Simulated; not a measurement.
# SeTl2Cl6, a composed functional: a self-consistent calculation at fixed positions

Program: an electronic-structure code (development build), plane waves with its own PAW datasets. The cell is a known structure type with other elements put in, then strained and with its atoms displaced. It was generated, and needn't be a real material.

## Input

Lengths are in Å, energies in eV and positions fractional. Keys for the starting density, mixing and convergence are left out.

```yaml
crystal:
  lattice:
    - [-0.168898, 5.094595, 5.016955]
    - [4.817455, -0.091811, 4.939868]
    - [4.855128, 5.055181, -0.129484]
  atoms:
    - { symbol: Se, position: [0.004667, 0.994637, 0.996694] }
    - { symbol: Tl, position: [0.258039, 0.282028, 0.184593] }
    - { symbol: Tl, position: [0.796001, 0.7148, 0.736348] }
    - { symbol: Cl, position: [0.731858, 0.269439, 0.206688] }
    - { symbol: Cl, position: [0.311216, 0.737548, 0.233826] }
    - { symbol: Cl, position: [0.223559, 0.772676, 0.770189] }
    - { symbol: Cl, position: [0.743563, 0.273071, 0.732813] }
    - { symbol: Cl, position: [0.271876, 0.217339, 0.736781] }
    - { symbol: Cl, position: [0.795255, 0.761087, 0.198154] }
kpoints:
  mp_grid: { grid: [2, 2, 2], shift: [0, 0, 0] }
magnetization:
  spin_polarized: false
scf:
  occupations: { method: fermi_dirac }
hamiltonian:
  pseudopotentials: { kind: paw }
  xc: { exchange: pbesol, correlation: pbesol, exx: { coeff: 0.399 } }
basis:
  ecutwfc: 420
```

## Result

The hybrid ran on the mesh above. Its free energy and density were then corrected to a 3×3×3 mesh, by adding the change that a PBEsol run showed between the two meshes.

- Free energy: -34600.1884 eV per cell, -3844.4654 eV per atom (its zero depends on the PAW datasets)
- Valence electrons: 84
- k-points at the start of the run: 8
- Spin: not polarised

Electrons near each atom are the smooth valence density's integral over a sphere (radii in Å: Se 1.40, Tl 1.40, Cl 1.28). The spheres may overlap, only waves up to 11 Å⁻¹ are summed, and the values aren't ionic charges.

| Atom | Electrons |
|---|---|
| Se 1 | 14.80 |
| Tl 2 | 11.07 |
| Tl 3 | 11.07 |
| Cl 4 | 6.20 |
| Cl 5 | 6.10 |
| Cl 6 | 6.25 |
| Cl 7 | 6.10 |
| Cl 8 | 6.18 |
| Cl 9 | 6.23 |

Long-wave Fourier components of the smooth valence density, as its integral over the cell times exp(-iG·r), in electrons:

| h k l | d, Å | Re | Im |
|---|---|---|---|
| 1 0 0 | 5.916 | 15.1 | -0.62 |
| 0 0 1 | 5.853 | 20.9 | 1.59 |
| 0 1 0 | 5.790 | 9.86 | 0.38 |
| 1 1 1 | 5.652 | 14.2 | 0.34 |
| 1 0 1 | 5.119 | 4.97 | 1.35 |
| 1 1 0 | 5.040 | 4.82 | 2.59 |
| 0 1 1 | 4.916 | 4.83 | 0.04 |
| 0 1 -1 | 3.611 | 17.8 | -2.83 |
| 1 0 -1 | 3.595 | 18.4 | -6.64 |
| 1 -1 0 | 3.594 | 18.4 | -7.03 |
| 2 1 1 | 3.571 | 19.3 | 4.03 |
| 1 1 2 | 3.500 | 18.1 | 6.61 |
| 1 2 1 | 3.448 | 18.9 | 0.46 |
| 2 0 1 | 3.097 | 7.39 | -1.02 |

This state isn't known to be the ground state.
